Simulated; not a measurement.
# Ca2Ti2Si2O10, r2SCAN: a self-consistent calculation at fixed positions

Program: an electronic-structure code (development build), plane waves with its own PAW datasets. The cell is strained, with displaced atoms. It was generated, and needn't be a real material.

## Input

Lengths are in Å, energies in eV and positions fractional. Keys for the starting density, mixing and convergence are left out.

```yaml
crystal:
  lattice:
    - [-7.441145, 0.196799, -0.137073]
    - [-1.204231, -4.555708, 2.992086]
    - [-1.44743, 4.570995, 2.908218]
  atoms:
    - { symbol: Ca, position: [0.750354, 0.833222, 0.653406] }
    - { symbol: Ca, position: [0.249702, 0.174958, 0.351039] }
    - { symbol: Ti, position: [0.516673, 0.494215, 0.992954] }
    - { symbol: Ti, position: [0.977728, 0.509905, 0.00812] }
    - { symbol: Si, position: [0.256345, 0.803007, 0.663205] }
    - { symbol: Si, position: [0.75207, 0.177717, 0.320015] }
    - { symbol: O, position: [0.243439, 0.418725, 0.065207] }
    - { symbol: O, position: [0.753979, 0.547757, 0.91667] }
    - { symbol: O, position: [0.094003, 0.130716, 0.750344] }
    - { symbol: O, position: [0.406459, 0.753543, 0.398839] }
    - { symbol: O, position: [0.905959, 0.909433, 0.256553] }
    - { symbol: O, position: [0.580999, 0.239846, 0.616014] }
    - { symbol: O, position: [0.627409, 0.196875, 0.113775] }
    - { symbol: O, position: [0.890728, 0.39032, 0.303485] }
    - { symbol: O, position: [0.375011, 0.803995, 0.879123] }
    - { symbol: O, position: [0.115527, 0.609228, 0.689937] }
kpoints:
  mp_grid: { grid: [3, 4, 4], shift: [0.0, 0.5, 0.5] }
magnetization:
  spin_polarized: false
scf:
  occupations: { method: fermi_dirac, width: 0.0111 }
  lower_state_search: "off"
hamiltonian:
  pseudopotentials: { kind: paw }
  xc: r2scan
basis:
  ecutwfc: 500
```

## Result

- Free energy: -15640.0390 eV per cell, -977.5024 eV per atom (its zero depends on the PAW datasets)
- Energy extrapolated to zero smearing: -15640.0390 eV per cell
- Valence electrons: 112
- k-points at the start of the run: 24
- Spin: not polarised

Electrons near each atom are the smooth valence density's integral over a sphere (radii in Å: Ca 1.40, Ti 1.40, Si 1.40, O 0.95). The spheres may overlap, only waves up to 11 Å⁻¹ are summed, and the values aren't ionic charges.

| Atom | Electrons |
|---|---|
| Ca 1 | 8.39 |
| Ca 2 | 8.42 |
| Ti 3 | 11.43 |
| Ti 4 | 11.50 |
| Si 5 | 6.91 |
| Si 6 | 6.71 |
| O 7 | 5.63 |
| O 8 | 5.81 |
| O 9 | 5.76 |
| O 10 | 5.96 |
| O 11 | 5.90 |
| O 12 | 5.83 |
| O 13 | 5.81 |
| O 14 | 5.82 |
| O 15 | 5.79 |
| O 16 | 5.85 |

Long-wave Fourier components of the smooth valence density, as the integral over the cell of the density times exp(-iG·r), in electrons:

| h k l | d, Å | Re | Im |
|---|---|---|---|
| 1 0 0 | 6.835 | 0.73 | 1.85 |
| 0 1 0 | 5.021 | -16.0 | -2.05 |
| 0 0 1 | 4.942 | 13.3 | 1.04 |
| 1 0 1 | 4.926 | -0.12 | 1.12 |
| 1 1 0 | 4.794 | -2.61 | -1.45 |
| 0 1 -1 | 4.558 | -11.6 | -0.46 |
| 1 -1 1 | 3.894 | 0.28 | -3.19 |
| 1 1 -1 | 3.698 | 0.66 | -1.55 |
| 1 -1 0 | 3.566 | -2.40 | -1.05 |
| 1 0 -1 | 3.461 | -1.81 | 4.08 |
| 2 0 1 | 3.445 | 27.3 | -0.54 |
| 2 0 0 | 3.418 | -0.12 | 0.84 |
| 2 1 0 | 3.330 | -28.7 | 0.47 |
| 1 1 1 | 3.231 | 2.37 | -1.76 |

This state isn't known to be the ground state.
